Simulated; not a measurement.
# C2Nb2, PBE with spin-orbit coupling: a self-consistent calculation at fixed positions

Program: an electronic-structure code (development build), plane waves with its own PAW datasets. The cell is a known structure type with other elements put in, at an estimated volume. It was generated, and needn't be a real material.

## Input

Lengths are in Å, energies in eV and positions fractional. Keys for the starting density, mixing and convergence are left out.

```yaml
crystal:
  lattice:
    - [1.50986511, 2.61516192, 0.0]
    - [-1.50986511, 2.61516192, 0.0]
    - [0.0, 0.0, 4.91203029]
  atoms:
    - { symbol: C, position: [0.66667, 0.66666, 0.0] }
    - { symbol: C, position: [0.33334, 0.33333, 0.5] }
    - { symbol: Nb, position: [0.66667, 0.66666, 0.375], spin: 1, spin_axis: [0.0, 0.0, 1.0] }
    - { symbol: Nb, position: [0.33334, 0.33333, 0.875], spin: 1, spin_axis: [0.0, 0.0, 1.0] }
kpoints:
  mp_grid: { grid: [7, 7, 4], shift: [0.0, 0.0, 0.5] }
magnetization:
  noncollinear: true
  spin_orbit: true
scf:
  occupations: { method: fermi_dirac }
hamiltonian:
  pseudopotentials: { kind: paw_fr }
  xc: pbe
basis:
  ecutwfc: 420
```

## Result

- Free energy: -9601.9928 eV per cell, -2400.4982 eV per atom (its zero depends on the PAW datasets)
- Energy extrapolated to zero smearing: -9601.9603 eV per cell
- Valence electrons: 34
- k-points at the start of the run: 18
- Spin: spinor wavefunctions, with every site's spin moment under 0.01 μB

Electrons near each atom are the smooth valence density's integral over a sphere (radii in Å: C 1.06, Nb 1.40). The spheres may overlap, only waves up to 11 Å⁻¹ are summed, and the values aren't ionic charges.

| Atom | Electrons |
|---|---|
| C 1 | 4.94 |
| C 2 | 4.94 |
| Nb 3 | 13.22 |
| Nb 4 | 13.22 |

Long-wave Fourier components of the smooth valence density, as its integral over the cell times exp(-iG·r), in electrons:

| h k l | d, Å | Re | Im |
|---|---|---|---|
| 0 1 0 | 2.615 | -8.03 | 0.00 |
| 1 0 0 | 2.615 | -8.03 | 0.00 |
| 1 1 0 | 2.615 | -8.03 | 0.00 |
| 0 0 2 | 2.456 | 4.02 | 10.7 |
| 0 1 1 | 2.308 | 5.97 | -2.84 |
| 0 1 -1 | 2.308 | -5.97 | -2.84 |
| 1 0 1 | 2.308 | 5.97 | -2.84 |
| 1 0 -1 | 2.308 | -5.97 | -2.84 |
| 1 1 1 | 2.308 | -5.97 | 2.84 |
| 1 1 -1 | 2.308 | 5.97 | 2.84 |
| 0 1 2 | 1.790 | -0.99 | -3.00 |
| 0 1 -2 | 1.790 | -0.99 | 3.00 |
| 1 0 2 | 1.790 | -0.99 | -3.00 |
| 1 0 -2 | 1.790 | -0.99 | 3.00 |

This state isn't known to be the ground state.
